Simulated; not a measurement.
# Na3SC4F, a composed functional: a self-consistent calculation at fixed positions

Program: an electronic-structure code (development build), plane waves with its own PAW datasets. The cell is a known structure type with other elements put in, at an estimated volume. It was generated, and needn't be a real material.

## Input

Lengths are in Å, energies in eV and positions fractional. Keys for the starting density, mixing and convergence are left out.

```yaml
crystal:
  lattice:
    - [4.884127, 0.0, 0.0]
    - [-0.153418, 4.881718, 0.0]
    - [-0.153418, -0.158316, 4.879148]
  atoms:
    - { symbol: Na, position: [0.5, 0.5, 0.0] }
    - { symbol: Na, position: [0.0, 0.5, 0.5] }
    - { symbol: Na, position: [0.5, 0.0, 0.5] }
    - { symbol: S, position: [0.496, 0.496, 0.496] }
    - { symbol: C, position: [0.315, 0.315, 0.315] }
    - { symbol: C, position: [0.671, 0.671, 0.325] }
    - { symbol: C, position: [0.325, 0.671, 0.671] }
    - { symbol: C, position: [0.671, 0.325, 0.671] }
    - { symbol: F, position: [0.0, 0.0, 0.0] }
kpoints:
  mp_grid: { grid: [4, 4, 4], shift: [0.0, 0.0, 0.0] }
magnetization:
  spin_polarized: false
scf:
  occupations: { method: fermi_dirac }
  lower_state_search: "off"
hamiltonian:
  pseudopotentials: { kind: paw }
  xc: { exchange: r2scan, correlation: pbe }
total_charge: 2
basis:
  ecutwfc: 500
```

## Result

- Free energy: -7167.0528 eV per cell, -796.3392 eV per atom (its zero depends on the PAW datasets)
- Energy extrapolated to zero smearing: -7166.9579 eV per cell
- Valence electrons: 54
- k-points at the start of the run: 13
- Spin: not polarised

Electrons near each atom are the smooth valence density's integral over a sphere (radii in Å: Na 1.40, S 1.32, C 1.06, F 0.96). The spheres may overlap, only waves up to 11 Å⁻¹ are summed, and the values aren't ionic charges.

| Atom | Electrons |
|---|---|
| Na 1 | 9.32 |
| Na 2 | 9.32 |
| Na 3 | 9.32 |
| S 4 | 9.04 |
| C 5 | 3.95 |
| C 6 | 3.99 |
| C 7 | 3.99 |
| C 8 | 3.99 |
| F 9 | 6.38 |

Long-wave Fourier components of the smooth valence density, as its integral over the cell times exp(-iG·r), in electrons:

| h k l | d, Å | Re | Im |
|---|---|---|---|
| 1 0 0 | 4.879 | -11.3 | -0.25 |
| 0 0 1 | 4.879 | -11.3 | -0.25 |
| 0 1 0 | 4.879 | -11.3 | -0.25 |
| 1 -1 0 | 3.507 | 4.28 | 0.00 |
| 0 1 -1 | 3.507 | 4.28 | 0.00 |
| 1 0 -1 | 3.507 | 4.28 | 0.00 |
| 1 0 1 | 3.396 | 3.94 | 0.02 |
| 1 1 0 | 3.396 | 3.94 | 0.02 |
| 0 1 1 | 3.396 | 3.94 | 0.02 |
| 1 -1 1 | 2.848 | 21.7 | -6.16 |
| 1 1 -1 | 2.848 | 21.7 | -6.16 |
| 1 -1 -1 | 2.848 | 21.7 | 6.16 |
| 1 1 1 | 2.730 | 20.9 | 5.92 |
| 2 0 0 | 2.440 | 20.6 | -0.15 |

This state isn't known to be the ground state.
